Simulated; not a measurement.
# Ga9N8, r2SCAN: a self-consistent calculation at fixed positions

Program: an electronic-structure code (development build), plane waves with its own PAW datasets. The cell is a slab in vacuum. It was generated, and needn't be a real material.

## Input

Lengths are in Å, energies in eV and positions fractional. Keys for the starting density, mixing and convergence are left out.

```yaml
crystal:
  lattice:
    - [9.75590037, 0.0, 0.0]
    - [-4.87795018, 8.44885755, 0.0]
    - [0.0, 0.0, 12.0]
  atoms:
    - { symbol: Ga, position: [0.002032177, 0.001016089, 0.5], spin: 0.3333 }
    - { symbol: Ga, position: [0.0, 0.333333333, 0.5] }
    - { symbol: Ga, position: [0.0, 0.666666667, 0.5] }
    - { symbol: Ga, position: [0.333333333, 0.0, 0.5] }
    - { symbol: Ga, position: [0.333333333, 0.333333333, 0.5] }
    - { symbol: Ga, position: [0.333333333, 0.666666667, 0.5] }
    - { symbol: Ga, position: [0.665650578, 0.001016089, 0.5], spin: 0.3333 }
    - { symbol: Ga, position: [0.666666667, 0.333333333, 0.5] }
    - { symbol: Ga, position: [0.665650578, 0.664634489, 0.5], spin: 0.3333 }
    - { symbol: "N", position: [0.111111111, 0.222222222, 0.5] }
    - { symbol: "N", position: [0.111111111, 0.555555556, 0.5] }
    - { symbol: "N", position: [0.111111111, 0.888888889, 0.5] }
    - { symbol: "N", position: [0.444444444, 0.222222222, 0.5] }
    - { symbol: "N", position: [0.444444444, 0.555555556, 0.5] }
    - { symbol: "N", position: [0.444444444, 0.888888889, 0.5] }
    - { symbol: "N", position: [0.777777778, 0.222222222, 0.5] }
    - { symbol: "N", position: [0.777777778, 0.555555556, 0.5] }
kpoints:
  mp_grid: { grid: [2, 2, 1], shift: [0.0, 0.0, 0.0] }
magnetization:
  spin_polarized: true
scf:
  occupations: { method: gaussian, width: 0.0764 }
hamiltonian:
  pseudopotentials: { kind: paw }
  xc: r2scan
basis:
  ecutwfc: 500
```

## Result

- Free energy: -37190.8360 eV per cell, -2187.6962 eV per atom (its zero depends on the PAW datasets)
- Energy extrapolated to zero smearing: -37190.8287 eV per cell
- Valence electrons: 157
- k-points at the start of the run: 2
- Spin: collinear
- Total spin moment of the cell: about 0.5 μB

Electrons near each atom are the smooth valence density's integral over a sphere (radii in Å: Ga 1.40, N 1.02). The spheres may overlap, only waves up to 11 Å⁻¹ are summed, and the values aren't ionic charges. The spin moments are the program's own, from other spheres that don't overlap.

| Atom | Electrons | Spin moment, μB |
|---|---|---|
| Ga 1 | 12.38 | 0.02 |
| Ga 2 | 12.75 | 0.00 |
| Ga 3 | 12.75 | 0.00 |
| Ga 4 | 12.76 | 0.00 |
| Ga 5 | 12.76 | 0.00 |
| Ga 6 | 12.75 | 0.00 |
| Ga 7 | 12.38 | 0.02 |
| Ga 8 | 12.76 | 0.00 |
| Ga 9 | 12.38 | 0.02 |
| N 10 | 4.97 | 0.01 |
| N 11 | 4.98 | 0.00 |
| N 12 | 4.97 | 0.01 |
| N 13 | 4.98 | 0.01 |
| N 14 | 4.97 | 0.01 |
| N 15 | 4.97 | 0.01 |
| N 16 | 4.97 | 0.01 |
| N 17 | 4.97 | 0.01 |

Long-wave Fourier components of the smooth valence density, as its integral over the cell times exp(-iG·r), in electrons:

| h k l | d, Å | Re | Im |
|---|---|---|---|
| 0 0 1 | 12.000 | -153 | 0.00 |
| 0 1 0 | 8.449 | -3.81 | -3.32 |
| 1 0 0 | 8.449 | -0.97 | -4.96 |
| 1 -1 0 | 8.449 | -3.81 | -3.32 |
| 0 1 1 | 6.908 | 3.71 | 3.23 |
| 0 1 -1 | 6.908 | 3.71 | 3.23 |
| 1 0 1 | 6.908 | 0.94 | 4.83 |
| 1 0 -1 | 6.908 | 0.94 | 4.83 |
| 1 -1 1 | 6.908 | 3.71 | 3.23 |
| 1 -1 -1 | 6.908 | 3.71 | 3.23 |
| 0 0 2 | 6.000 | 141 | 0.00 |
| 0 1 2 | 4.892 | -3.43 | -2.98 |
| 0 1 -2 | 4.892 | -3.43 | -2.98 |
| 1 0 2 | 4.892 | -0.86 | -4.46 |

This state isn't known to be the ground state.
